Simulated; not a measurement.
# As2Mn2Rb2, r2SCAN: a self-consistent calculation at fixed positions

Program: an electronic-structure code (development build), plane waves with its own PAW datasets. The cell is strained, with displaced atoms. It was generated, and needn't be a real material.

## Input

Lengths are in Å, energies in eV and positions fractional. Keys for the starting density, mixing and convergence are left out.

```yaml
crystal:
  lattice:
    - [4.258861, -0.050376, -0.004313]
    - [-0.050376, 4.566854, 0.049135]
    - [-0.007904, 0.090051, 8.36361]
  atoms:
    - { symbol: As, position: [0.004035, 0.497247, 0.198724] }
    - { symbol: As, position: [0.47322, 0.998652, 0.812838] }
    - { symbol: Mn, position: [0.008998, 0.998666, 0.018759] }
    - { symbol: Mn, position: [0.497936, 0.481622, 0.011987] }
    - { symbol: Rb, position: [0.998977, 0.482451, 0.648656] }
    - { symbol: Rb, position: [0.468943, 0.015756, 0.357581] }
kpoints:
  mp_grid: { grid: [4, 4, 2], shift: [0.0, 0.5, 0.5] }
magnetization:
  spin_polarized: false
scf:
  occupations: { method: fermi_dirac }
  lower_state_search: "off"
hamiltonian:
  pseudopotentials: { kind: paw }
  xc: r2scan
basis:
  ecutwfc: 500
```

## Result

- Free energy: -24090.4820 eV per cell, -4015.0803 eV per atom (its zero depends on the PAW datasets)
- Energy extrapolated to zero smearing: -24090.3443 eV per cell
- Valence electrons: 78
- k-points at the start of the run: 16
- Spin: not polarised

Electrons near each atom are the smooth valence density's integral over a sphere (radii in Å: As 1.40, Mn 1.40, Rb 1.40). The spheres may overlap, only waves up to 11 Å⁻¹ are summed, and the values aren't ionic charges.

| Atom | Electrons |
|---|---|
| As 1 | 14.05 |
| As 2 | 13.97 |
| Mn 3 | 14.04 |
| Mn 4 | 14.04 |
| Rb 5 | 7.49 |
| Rb 6 | 7.50 |

Long-wave Fourier components of the smooth valence density, as the integral over the cell of the density times exp(-iG·r), in electrons:

| h k l | d, Å | Re | Im |
|---|---|---|---|
| 0 0 1 | 8.362 | 28.7 | -2.91 |
| 0 1 0 | 4.565 | 0.10 | -2.76 |
| 1 0 0 | 4.258 | 0.26 | -4.32 |
| 0 0 2 | 4.181 | 2.59 | -3.22 |
| 0 1 1 | 4.044 | 0.34 | 12.3 |
| 0 1 -1 | 3.971 | 0.98 | -13.5 |
| 1 0 -1 | 3.797 | -1.27 | 12.6 |
| 1 0 1 | 3.792 | -0.11 | -14.6 |
| 1 -1 0 | 3.150 | -8.13 | -3.83 |
| 0 1 2 | 3.117 | 0.85 | 20.1 |
| 1 1 0 | 3.079 | -8.04 | -1.80 |
| 0 1 -2 | 3.051 | 1.57 | -21.4 |
| 1 0 -2 | 2.986 | -3.26 | 22.5 |
| 1 0 2 | 2.981 | 0.12 | -20.8 |

This state isn't known to be the ground state. Spin polarisation was switched off, and a magnetic state may lie much lower.
